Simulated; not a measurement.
# Cs2O4H6, PBE: a self-consistent calculation at fixed positions

Program: an electronic-structure code (development build), plane waves with its own PAW datasets. The cell is strained, with displaced atoms. It was generated, and needn't be a real material.

## Input

Lengths are in Å, energies in eV and positions fractional. Keys for the starting density, mixing and convergence are left out.

```yaml
crystal:
  lattice:
    - [0.135603, 4.297862, -0.044073]
    - [4.517845, 0.135603, -0.044109]
    - [2.40458, 2.294526, -7.813217]
  atoms:
    - { symbol: Cs, position: [0.872832, 0.131257, 0.75324] }
    - { symbol: Cs, position: [0.115111, 0.879276, 0.245895] }
    - { symbol: O, position: [0.701225, 0.449273, 0.09779] }
    - { symbol: O, position: [0.451406, 0.707773, 0.588883] }
    - { symbol: O, position: [0.291431, 0.540489, 0.908835] }
    - { symbol: O, position: [0.541257, 0.285713, 0.409391] }
    - { symbol: H, position: [0.627249, 0.381397, 0.255039] }
    - { symbol: H, position: [0.37719, 0.630186, 0.753905] }
    - { symbol: H, position: [0.50508, 0.505274, 0.008705] }
    - { symbol: H, position: [0.485569, 0.996827, 0.505369] }
    - { symbol: H, position: [0.007109, 0.504524, 0.996504] }
    - { symbol: H, position: [0.485704, 0.479597, 0.4987] }
kpoints:
  mp_grid: { grid: [5, 4, 3], shift: [0.0, 0.0, 0.5] }
magnetization:
  spin_polarized: false
scf:
  occupations: { method: fermi_dirac }
  lower_state_search: "off"
hamiltonian:
  pseudopotentials: { kind: paw }
  xc: pbe
basis:
  ecutwfc: 420
```

## Result

- Free energy: -13709.4977 eV per cell, -1142.4581 eV per atom (its zero depends on the PAW datasets)
- Energy extrapolated to zero smearing: -13709.4977 eV per cell
- Valence electrons: 48
- k-points at the start of the run: 31
- Spin: not polarised

Electrons near each atom are the smooth valence density's integral over a sphere (radii in Å: Cs 1.40, O 0.95, H 0.66). The spheres may overlap, only waves up to 11 Å⁻¹ are summed, and the values aren't ionic charges.

| Atom | Electrons |
|---|---|
| Cs 1 | 6.70 |
| Cs 2 | 6.70 |
| O 3 | 5.77 |
| O 4 | 5.71 |
| O 5 | 5.77 |
| O 6 | 5.76 |
| H 7 | 0.82 |
| H 8 | 0.77 |
| H 9 | 0.66 |
| H 10 | 0.68 |
| H 11 | 0.71 |
| H 12 | 0.61 |

Long-wave Fourier components of the smooth valence density, as its integral over the cell times exp(-iG·r), in electrons:

| h k l | d, Å | Re | Im |
|---|---|---|---|
| 0 0 1 | 7.767 | 0.12 | -0.25 |
| 0 1 1 | 4.354 | -8.51 | -0.25 |
| 0 1 0 | 4.310 | -8.09 | -0.58 |
| 1 0 1 | 4.157 | 9.11 | 0.13 |
| 1 0 0 | 4.116 | -8.36 | -0.16 |
| 0 0 2 | 3.883 | 0.66 | -0.19 |
| 0 1 2 | 3.433 | -3.87 | 0.33 |
| 0 1 -1 | 3.370 | -4.56 | -0.01 |
| 1 0 2 | 3.336 | -4.57 | -0.62 |
| 1 0 -1 | 3.273 | 4.21 | 0.00 |
| 1 1 1 | 3.209 | 0.48 | -0.08 |
| 1 -1 0 | 3.018 | -0.25 | -0.04 |
| 1 1 2 | 2.995 | -17.4 | -0.31 |
| 1 1 0 | 2.937 | 16.1 | 0.51 |

This state isn't known to be the ground state.
